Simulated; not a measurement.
# Mg2V4O8, r2SCAN: a self-consistent calculation at fixed positions

Program: an electronic-structure code (development build), plane waves with its own PAW datasets. The cell is strained, with displaced atoms. It was generated, and needn't be a real material.

## Input

Lengths are in Å, energies in eV and positions fractional. Keys for the starting density, mixing and convergence are left out.

```yaml
crystal:
  lattice:
    - [-0.070873, 4.324094, 4.284954]
    - [4.176414, -0.064289, 4.278369]
    - [4.216321, 4.357417, -0.104195]
  atoms:
    - { symbol: Mg, position: [0.997085, 0.999997, 0.005] }
    - { symbol: Mg, position: [0.249524, 0.252927, 0.248333] }
    - { symbol: V, position: [0.622553, 0.625634, 0.622015] }
    - { symbol: V, position: [0.125137, 0.625554, 0.622219] }
    - { symbol: V, position: [0.622342, 0.635428, 0.124431] }
    - { symbol: V, position: [0.625167, 0.122484, 0.622333] }
    - { symbol: O, position: [0.38621, 0.396589, 0.386397] }
    - { symbol: O, position: [0.42024, 0.860741, 0.862172] }
    - { symbol: O, position: [0.387823, 0.39248, 0.8346] }
    - { symbol: O, position: [0.857558, 0.418987, 0.862128] }
    - { symbol: O, position: [0.831034, 0.385558, 0.393749] }
    - { symbol: O, position: [0.861426, 0.862451, 0.854892] }
    - { symbol: O, position: [0.388631, 0.83205, 0.389259] }
    - { symbol: O, position: [0.858578, 0.861857, 0.419289] }
kpoints:
  mp_grid: { grid: [4, 4, 4], shift: [0.0, 0.0, 0.5] }
magnetization:
  spin_polarized: false
scf:
  occupations: { method: fermi_dirac }
  lower_state_search: "off"
hamiltonian:
  pseudopotentials: { kind: paw }
  xc: r2scan
basis:
  ecutwfc: 500
```

## Result

- Free energy: -20082.9502 eV per cell, -1434.4964 eV per atom (its zero depends on the PAW datasets)
- Energy extrapolated to zero smearing: -20082.6466 eV per cell
- Valence electrons: 120
- k-points at the start of the run: 32
- Spin: not polarised

Electrons near each atom are the smooth valence density's integral over a sphere (radii in Å: Mg 1.40, V 1.40, O 0.95). The spheres may overlap, only waves up to 11 Å⁻¹ are summed, and the values aren't ionic charges.

| Atom | Electrons |
|---|---|
| Mg 1 | 9.20 |
| Mg 2 | 9.25 |
| V 3 | 12.72 |
| V 4 | 12.68 |
| V 5 | 12.65 |
| V 6 | 12.67 |
| O 7 | 5.77 |
| O 8 | 5.76 |
| O 9 | 5.75 |
| O 10 | 5.75 |
| O 11 | 5.76 |
| O 12 | 5.77 |
| O 13 | 5.77 |
| O 14 | 5.77 |

Long-wave Fourier components of the smooth valence density, as its integral over the cell times exp(-iG·r), in electrons:

| h k l | d, Å | Re | Im |
|---|---|---|---|
| 0 0 1 | 5.046 | -11.2 | 10.4 |
| 1 0 0 | 4.997 | -11.1 | 10.8 |
| 0 1 0 | 4.983 | -10.4 | 11.6 |
| 1 1 1 | 4.886 | -11.0 | -10.7 |
| 1 0 1 | 4.372 | -0.57 | -0.23 |
| 1 1 0 | 4.332 | -0.07 | 0.29 |
| 0 1 1 | 4.231 | 0.31 | -0.26 |
| 0 1 -1 | 3.112 | 15.4 | -0.01 |
| 1 0 -1 | 3.067 | 15.4 | -0.20 |
| 1 -1 0 | 3.052 | 15.3 | 1.83 |
| 2 1 1 | 3.043 | 15.4 | -0.32 |
| 1 1 2 | 3.029 | 15.3 | -0.01 |
| 1 2 1 | 2.988 | 15.3 | -1.78 |
| 1 0 2 | 2.643 | 15.8 | 16.2 |

This state isn't known to be the ground state.
